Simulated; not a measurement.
# YbP2Ni2, PBE +U: a self-consistent calculation at fixed positions

Program: an electronic-structure code (development build), plane waves with its own PAW datasets. The cell matches entry 1538727 of the Crystallography Open Database, at 1.022 times its volume per atom.

## Input

Lengths are in Å, energies in eV and positions fractional. Keys for the starting density, mixing and convergence are left out.

```yaml
crystal:
  lattice:
    - [0.0, 3.861627, 0.0]
    - [3.861627, 0.0, 0.0]
    - [1.930814, 1.930814, -4.696955]
  atoms:
    - { symbol: Yb, position: [0.0, 0.0, 0.0] }
    - { symbol: P, position: [0.375, 0.375, 0.25] }
    - { symbol: P, position: [0.625, 0.625, 0.75] }
    - { symbol: Ni, position: [0.75, 0.25, 0.5] }
    - { symbol: Ni, position: [0.25, 0.75, 0.5] }
kpoints:
  mp_grid: { grid: [5, 5, 4], shift: [0.5, 0.5, 0.0] }
magnetization:
  spin_polarized: false
scf:
  occupations: { method: fermi_dirac }
hamiltonian:
  pseudopotentials: { kind: paw }
  xc: pbe
  hubbard:
    projectors: all-electron-ortho-atomic
    sites: [{ species: P, l: p, u_eff: 4.95 }]
basis:
  ecutwfc: 420
```

## Result

- Free energy: -26983.7787 eV per cell, -5396.7557 eV per atom (its zero depends on the PAW datasets)
- Energy extrapolated to zero smearing: -26983.7119 eV per cell
- Valence electrons: 70
- k-points at the start of the run: 33
- Spin: not polarised

Electrons near each atom are the smooth valence density's integral over a sphere (radii in Å: Yb 1.40, P 1.39, Ni 1.38). The spheres may overlap, only waves up to 11 Å⁻¹ are summed, and the values aren't ionic charges.

| Atom | Electrons |
|---|---|
| Yb 1 | 22.15 |
| P 2 | 5.07 |
| P 3 | 5.07 |
| Ni 4 | 18.21 |
| Ni 5 | 18.21 |

Eigenvalues of the Hubbard occupation matrices (for one spin):

- P 2 3p: 0.53 0.68 0.69
- P 3 3p: 0.53 0.68 0.69

Long-wave Fourier components of the smooth valence density, as its integral over the cell times exp(-iG·r), in electrons:

| h k l | d, Å | Re | Im |
|---|---|---|---|
| 0 0 1 | 4.697 | -11.7 | 0.00 |
| 0 1 0 | 3.572 | 14.6 | 0.00 |
| 0 1 1 | 3.572 | 14.6 | 0.00 |
| 1 0 0 | 3.572 | 14.6 | 0.00 |
| 1 0 1 | 3.572 | 14.6 | 0.00 |
| 1 1 1 | 2.731 | -7.70 | 0.00 |
| 1 -1 0 | 2.731 | -7.71 | 0.00 |
| 0 1 -1 | 2.432 | 15.6 | 0.00 |
| 1 0 -1 | 2.432 | 15.6 | 0.00 |
| 0 1 2 | 2.432 | 15.6 | 0.00 |
| 1 0 2 | 2.432 | 15.6 | 0.00 |
| 1 1 0 | 2.361 | 37.6 | 0.00 |
| 1 1 2 | 2.361 | 37.6 | 0.00 |
| 1 -1 1 | 2.361 | 37.6 | 0.00 |

This state isn't known to be the ground state.
